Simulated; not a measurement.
# Ni4O12, a composed functional: a self-consistent calculation at fixed positions

Program: an electronic-structure code (development build), plane waves with its own PAW datasets. The cell is a known structure type with other elements put in, at an estimated volume. It was generated, and needn't be a real material.

## Input

Lengths are in Å, energies in eV and positions fractional. Keys for the starting density, mixing and convergence are left out.

```yaml
crystal:
  lattice:
    - [0.0, 0.0, 5.431994]
    - [4.201201, -4.201201, 2.715997]
    - [4.201201, 4.201201, -2.715997]
  atoms:
    - { symbol: Ni, position: [0.875, 0.75, 0.25] }
    - { symbol: Ni, position: [0.375, 0.25, 0.25] }
    - { symbol: Ni, position: [0.375, 0.25, 0.75] }
    - { symbol: Ni, position: [0.375, 0.75, 0.75] }
    - { symbol: O, position: [0.375, 0.75, 0.25] }
    - { symbol: O, position: [0.875, 0.25, 0.25] }
    - { symbol: O, position: [0.875, 0.25, 0.75] }
    - { symbol: O, position: [0.875, 0.75, 0.75] }
    - { symbol: O, position: [0.423, 0.904, 0.25] }
    - { symbol: O, position: [0.077, 0.25, 0.404] }
    - { symbol: O, position: [0.077, 0.096, 0.75] }
    - { symbol: O, position: [0.923, 0.75, 0.596] }
    - { symbol: O, position: [0.327, 0.596, 0.25] }
    - { symbol: O, position: [0.673, 0.25, 0.096] }
    - { symbol: O, position: [0.673, 0.404, 0.75] }
    - { symbol: O, position: [0.827, 0.75, 0.904] }
kpoints:
  mp_grid: { grid: [4, 3, 3], shift: [0.5, 0.5, 0.5] }
magnetization:
  spin_polarized: false
scf:
  occupations: { method: fermi_dirac }
  lower_state_search: "off"
hamiltonian:
  pseudopotentials: { kind: paw }
  xc: { exchange: r2scan, correlation: pbesol }
basis:
  ecutwfc: 500
```

## Result

- Free energy: -30167.7754 eV per cell, -1885.4860 eV per atom (its zero depends on the PAW datasets)
- Energy extrapolated to zero smearing: -30167.4717 eV per cell
- Valence electrons: 144
- k-points at the start of the run: 18
- Spin: not polarised

Electrons near each atom are the smooth valence density's integral over a sphere (radii in Å: Ni 1.38, O 0.95). The spheres may overlap, only waves up to 11 Å⁻¹ are summed, and the values aren't ionic charges.

| Atom | Electrons |
|---|---|
| Ni 1 | 17.17 |
| Ni 2 | 17.17 |
| Ni 3 | 17.17 |
| Ni 4 | 17.17 |
| O 5 | 7.13 |
| O 6 | 7.13 |
| O 7 | 7.13 |
| O 8 | 7.13 |
| O 9 | 6.34 |
| O 10 | 6.34 |
| O 11 | 6.34 |
| O 12 | 6.34 |
| O 13 | 6.34 |
| O 14 | 6.34 |
| O 15 | 6.34 |
| O 16 | 6.34 |

Long-wave Fourier components of the smooth valence density, as its integral over the cell times exp(-iG·r), in electrons:

| h k l | d, Å | Re | Im |
|---|---|---|---|
| 1 0 0 | 4.562 | -10.9 | -10.9 |
| 1 0 -1 | 4.562 | -10.9 | 10.9 |
| 1 1 0 | 4.562 | -10.9 | 10.9 |
| 1 1 -1 | 4.562 | -10.9 | -10.9 |
| 0 1 1 | 4.201 | -0.03 | 0.00 |
| 0 1 -1 | 4.201 | -0.03 | 0.00 |
| 1 2 0 | 3.090 | -2.99 | -2.99 |
| 1 2 -1 | 3.090 | 16.7 | -16.7 |
| 1 0 1 | 3.090 | -3.00 | 3.00 |
| 1 0 -2 | 3.090 | 16.7 | 16.7 |
| 1 1 1 | 3.090 | 16.7 | 16.7 |
| 1 1 -2 | 3.090 | -2.99 | 2.99 |
| 1 -1 0 | 3.090 | 16.7 | -16.7 |
| 1 -1 -1 | 3.090 | -3.00 | -3.00 |

This state isn't known to be the ground state.
